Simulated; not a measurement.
# Sm3In, r2SCANh: a self-consistent calculation at fixed positions

Program: an electronic-structure code (development build), plane waves with its own PAW datasets. The cell matches entry 1539139 of the Crystallography Open Database, at 0.978 times its volume per atom.

## Input

Lengths are in Å, energies in eV and positions fractional. Keys for the starting density, mixing and convergence are left out.

```yaml
crystal:
  lattice:
    - [4.863236, 0.0, 0.0]
    - [0.0, 4.863236, 0.0]
    - [0.0, 0.0, 4.863236]
  atoms:
    - { symbol: Sm, position: [0.0, 0.5, 0.5] }
    - { symbol: Sm, position: [0.5, 0.0, 0.5] }
    - { symbol: Sm, position: [0.5, 0.5, 0.0] }
    - { symbol: In, position: [0.0, 0.0, 0.0] }
kpoints:
  mp_grid: { grid: [2, 2, 2], shift: [0, 0, 0] }
magnetization:
  spin_polarized: false
scf:
  occupations: { method: fermi_dirac, width: 0.066 }
hamiltonian:
  pseudopotentials: { kind: paw }
  xc: r2scanh
basis:
  ecutwfc: 500
```

## Result

The hybrid ran on the mesh above. Its free energy and density were then corrected to a 4×4×4 mesh, by adding the change that an r2SCAN run showed between the two meshes.

- Free energy: -30367.9556 eV per cell, -7591.9889 eV per atom (its zero depends on the PAW datasets)
- Valence electrons: 61
- Spin: not polarised

Electrons near each atom are the smooth valence density's integral over a sphere (radii in Å: Sm 1.40, In 1.40). The spheres may overlap, only waves up to 11 Å⁻¹ are summed, and the values aren't ionic charges.

| Atom | Electrons |
|---|---|
| Sm 1 | 13.80 |
| Sm 2 | 13.80 |
| Sm 3 | 13.80 |
| In 4 | 11.56 |

Long-wave Fourier components of the smooth valence density, as its integral over the cell times exp(-iG·r), in electrons:

| h k l | d, Å | Re | Im |
|---|---|---|---|
| 0 0 1 | 4.863 | -1.81 | 0.00 |
| 0 1 0 | 4.863 | -1.81 | 0.00 |
| 1 0 0 | 4.863 | -1.81 | 0.00 |
| 0 1 1 | 3.439 | -1.21 | 0.00 |
| 0 1 -1 | 3.439 | -1.24 | 0.00 |
| 1 0 1 | 3.439 | -1.21 | 0.00 |
| 1 0 -1 | 3.439 | -1.23 | 0.00 |
| 1 1 0 | 3.439 | -1.21 | 0.00 |
| 1 -1 0 | 3.439 | -1.24 | 0.00 |
| 1 1 1 | 2.808 | 31.4 | 0.00 |
| 1 1 -1 | 2.808 | 31.4 | 0.00 |
| 1 -1 1 | 2.808 | 31.4 | 0.00 |
| 1 -1 -1 | 2.808 | 31.4 | 0.00 |
| 0 0 2 | 2.432 | 26.9 | 0.00 |

This state isn't known to be the ground state.
